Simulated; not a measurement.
# Zn2BCuSe4, PBEsol with spin-orbit coupling: a self-consistent calculation at fixed positions

Program: an electronic-structure code (development build), plane waves with its own PAW datasets. The cell is a known structure type with other elements put in, then strained and with its atoms displaced. It was generated, and needn't be a real material.

## Input

Lengths are in Å, energies in eV and positions fractional. Keys for the starting density, mixing and convergence are left out.

```yaml
crystal:
  lattice:
    - [0.035326, 5.633605, 0.020681]
    - [5.615787, 0.035326, -0.004705]
    - [2.8302, 2.81405, -5.393504]
  atoms:
    - { symbol: Zn, position: [0.764835, 0.278029, 0.507274] }
    - { symbol: Zn, position: [0.234806, 0.787442, 0.486601] }
    - { symbol: B, position: [0.004449, 0.026897, 0.002534] }
    - { symbol: Cu, position: [0.530294, 0.524466, 0.981276], spin: 1, spin_axis: [0.42181, 0.41941, -0.80385] }
    - { symbol: Se, position: [0.627815, 0.614428, 0.256471] }
    - { symbol: Se, position: [0.332117, 0.847087, 0.75617] }
    - { symbol: Se, position: [0.120256, 0.128634, 0.272568] }
    - { symbol: Se, position: [0.884976, 0.354959, 0.733283] }
kpoints:
  mp_grid: { grid: [4, 4, 4], shift: [0.0, 0.0, 0.0] }
magnetization:
  noncollinear: true
  spin_orbit: true
scf:
  occupations: { method: methfessel_paxton, width: 0.0693 }
hamiltonian:
  pseudopotentials: { kind: paw_fr }
  xc: pbesol
basis:
  ecutwfc: 420
```

## Result

- Free energy: -35000.8475 eV per cell, -4375.1059 eV per atom (its zero depends on the PAW datasets)
- Energy extrapolated to zero smearing: -35000.8475 eV per cell
- Valence electrons: 110
- k-points at the start of the run: 64
- Spin: spinor wavefunctions, with every site's spin moment under 0.01 μB

Electrons near each atom are the smooth valence density's integral over a sphere (radii in Å: Zn 1.40, B 1.15, Cu 1.40, Se 1.40). The spheres may overlap, only waves up to 11 Å⁻¹ are summed, and the values aren't ionic charges.

| Atom | Electrons |
|---|---|
| Zn 1 | 11.73 |
| Zn 2 | 11.72 |
| B 3 | 2.16 |
| Cu 4 | 18.52 |
| Se 5 | 15.04 |
| Se 6 | 15.06 |
| Se 7 | 15.21 |
| Se 8 | 15.29 |

Long-wave Fourier components of the smooth valence density, as its integral over the cell times exp(-iG·r), in electrons:

| h k l | d, Å | Re | Im |
|---|---|---|---|
| 0 0 1 | 5.401 | -4.95 | 1.67 |
| 1 0 0 | 5.010 | -8.78 | 0.78 |
| 0 1 1 | 4.986 | -15.3 | 3.14 |
| 1 0 1 | 4.980 | -17.0 | 3.68 |
| 0 1 0 | 4.979 | -15.6 | 1.70 |
| 1 1 1 | 4.002 | -2.28 | 8.22 |
| 1 -1 0 | 3.952 | -0.49 | -3.47 |
| 1 1 0 | 3.222 | 38.7 | -53.1 |
| 1 1 2 | 3.209 | 29.3 | 39.0 |
| 1 -1 -1 | 3.200 | 33.2 | 45.5 |
| 1 -1 1 | 3.180 | 30.0 | -39.7 |
| 1 0 -1 | 3.044 | -18.0 | 1.57 |
| 0 1 2 | 3.034 | -14.8 | 2.13 |
| 0 1 -1 | 3.029 | -13.3 | 5.86 |

This state isn't known to be the ground state.
